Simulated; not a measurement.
# MnF3K, BLYP +U: a self-consistent calculation at fixed positions

Program: an electronic-structure code (development build), plane waves with its own PAW datasets. The cell is strained, with displaced atoms. It was generated, and needn't be a real material.

## Input

Lengths are in Å, energies in eV and positions fractional. Keys for the starting density, mixing and convergence are left out.

```yaml
crystal:
  lattice:
    - [4.280541, -0.005387, 0.019068]
    - [-0.005387, 4.240845, 0.076605]
    - [0.019068, 0.076605, 4.287773]
  atoms:
    - { symbol: Mn, position: [0.488807, 0.477769, 0.474315] }
    - { symbol: F, position: [0.035037, 0.518189, 0.48906] }
    - { symbol: F, position: [0.492723, 0.997151, 0.486426] }
    - { symbol: F, position: [0.557169, 0.462669, 0.002535] }
    - { symbol: K, position: [0.001479, 0.973776, 0.007178] }
kpoints:
  mp_grid: { grid: [4, 4, 4], shift: [0.0, 0.0, 0.0] }
magnetization:
  spin_polarized: true
scf:
  occupations: { method: fermi_dirac }
hamiltonian:
  pseudopotentials: { kind: paw }
  xc: blyp
  hubbard:
    projectors: all-electron-ortho-atomic
    sites: [{ species: Mn, l: d, u_eff: 3.4 }]
basis:
  ecutwfc: 420
```

## Result

- Free energy: -7886.4223 eV per cell, -1577.2845 eV per atom (its zero depends on the PAW datasets)
- Energy extrapolated to zero smearing: -7886.4223 eV per cell
- Valence electrons: 45
- k-points at the start of the run: 36
- Spin: collinear
- Total spin moment of the cell: about 5.0 μB

Electrons near each atom are the smooth valence density's integral over a sphere (radii in Å: Mn 1.40, F 0.96, K 1.40). The spheres may overlap, only waves up to 11 Å⁻¹ are summed, and the values aren't ionic charges. The spin moments are the program's own, from other spheres that don't overlap.

| Atom | Electrons | Spin moment, μB |
|---|---|---|
| Mn 1 | 14.19 | 4.04 |
| F 2 | 6.73 | 0.07 |
| F 3 | 6.72 | 0.06 |
| F 4 | 6.71 | 0.06 |
| K 5 | 7.81 | 0.00 |

Eigenvalues of the Hubbard occupation matrices (spin up; spin down):

- Mn 1 3d: 0.99 0.99 1.00 1.00 1.00; 0.03 0.03 0.03 0.07 0.08

Long-wave Fourier components of the smooth valence density, as its integral over the cell times exp(-iG·r), in electrons:

| h k l | d, Å | Re | Im |
|---|---|---|---|
| 0 0 1 | 4.286 | -11.7 | -3.31 |
| 1 0 0 | 4.280 | -11.6 | -0.34 |
| 0 1 0 | 4.239 | -11.6 | -1.25 |
| 0 1 1 | 3.069 | 9.62 | 1.66 |
| 1 0 1 | 3.042 | 10.0 | 5.75 |
| 1 -1 0 | 3.016 | 8.83 | -4.28 |
| 1 0 -1 | 3.015 | 10.3 | 2.49 |
| 1 1 0 | 3.008 | 9.82 | 3.73 |
| 0 1 -1 | 2.961 | 9.70 | -1.18 |
| 1 1 1 | 2.500 | 10.1 | -4.15 |
| 1 -1 -1 | 2.489 | 9.02 | -2.25 |
| 1 -1 1 | 2.444 | 8.53 | -4.13 |
| 1 1 -1 | 2.426 | 8.93 | -2.16 |
| 0 0 2 | 2.143 | 23.9 | 3.47 |

This state isn't known to be the ground state.
